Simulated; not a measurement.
# Nd3In3Ir3, r2SCAN: a self-consistent calculation at fixed positions

Program: an electronic-structure code (development build), plane waves with its own PAW datasets. The cell is a known structure type with other elements put in, then strained and with its atoms displaced. It was generated, and needn't be a real material.

## Input

Lengths are in Å, energies in eV and positions fractional. Keys for the starting density, mixing and convergence are left out.

```yaml
crystal:
  lattice:
    - [7.754706, -0.001974, -0.032459]
    - [-3.879062, 6.719302, -0.020855]
    - [-0.016693, -0.022022, 3.998384]
  atoms:
    - { symbol: Nd, position: [0.584913, 0.998037, 0.502268] }
    - { symbol: Nd, position: [0.412329, 0.416198, 0.494515] }
    - { symbol: Nd, position: [0.003576, 0.584299, 0.490115] }
    - { symbol: In, position: [0.245523, 0.991919, 0.006477] }
    - { symbol: In, position: [0.754079, 0.764127, 0.005444] }
    - { symbol: In, position: [0.992664, 0.243247, 0.00145] }
    - { symbol: Ir, position: [0.0018, 0.998532, 0.506714] }
    - { symbol: Ir, position: [0.32912, 0.657523, 0.999793] }
    - { symbol: Ir, position: [0.667602, 0.333888, 7.3e-05] }
kpoints:
  mp_grid: { grid: [3, 3, 5], shift: [0.0, 0.5, 0.5] }
magnetization:
  spin_polarized: false
scf:
  occupations: { method: fermi_dirac, width: 0.0157 }
hamiltonian:
  pseudopotentials: { kind: paw }
  xc: r2scan
basis:
  ecutwfc: 500
```

## Result

- Free energy: -74715.0381 eV per cell, -8301.6709 eV per atom (its zero depends on the PAW datasets)
- Energy extrapolated to zero smearing: -74715.0129 eV per cell
- Valence electrons: 132
- k-points at the start of the run: 23
- Spin: not polarised

Electrons near each atom are the smooth valence density's integral over a sphere (radii in Å: Nd 1.40, In 1.40, Ir 1.40). The spheres may overlap, only waves up to 11 Å⁻¹ are summed, and the values aren't ionic charges.

| Atom | Electrons |
|---|---|
| Nd 1 | 11.51 |
| Nd 2 | 11.51 |
| Nd 3 | 11.52 |
| In 4 | 11.57 |
| In 5 | 11.58 |
| In 6 | 11.58 |
| Ir 7 | 16.02 |
| Ir 8 | 15.94 |
| Ir 9 | 15.90 |

Long-wave Fourier components of the smooth valence density, as its integral over the cell times exp(-iG·r), in electrons:

| h k l | d, Å | Re | Im |
|---|---|---|---|
| 0 1 0 | 6.718 | 3.63 | 0.42 |
| 1 -1 0 | 6.718 | 2.97 | 1.34 |
| 1 0 0 | 6.715 | 4.14 | -0.23 |
| 0 0 1 | 3.998 | 14.3 | -0.98 |
| 1 -2 0 | 3.879 | 18.1 | -3.32 |
| 1 1 0 | 3.877 | 18.7 | -0.06 |
| 2 -1 0 | 3.877 | 16.3 | 1.56 |
| 1 0 -1 | 3.455 | -7.84 | 0.64 |
| 0 1 -1 | 3.453 | -8.57 | -1.00 |
| 1 -1 -1 | 3.438 | -8.14 | 0.25 |
| 1 -1 1 | 3.433 | -9.20 | 0.78 |
| 0 1 1 | 3.419 | -7.88 | 0.71 |
| 1 0 1 | 3.416 | -8.25 | 0.72 |
| 0 2 0 | 3.359 | 7.79 | 1.44 |

This state isn't known to be the ground state.
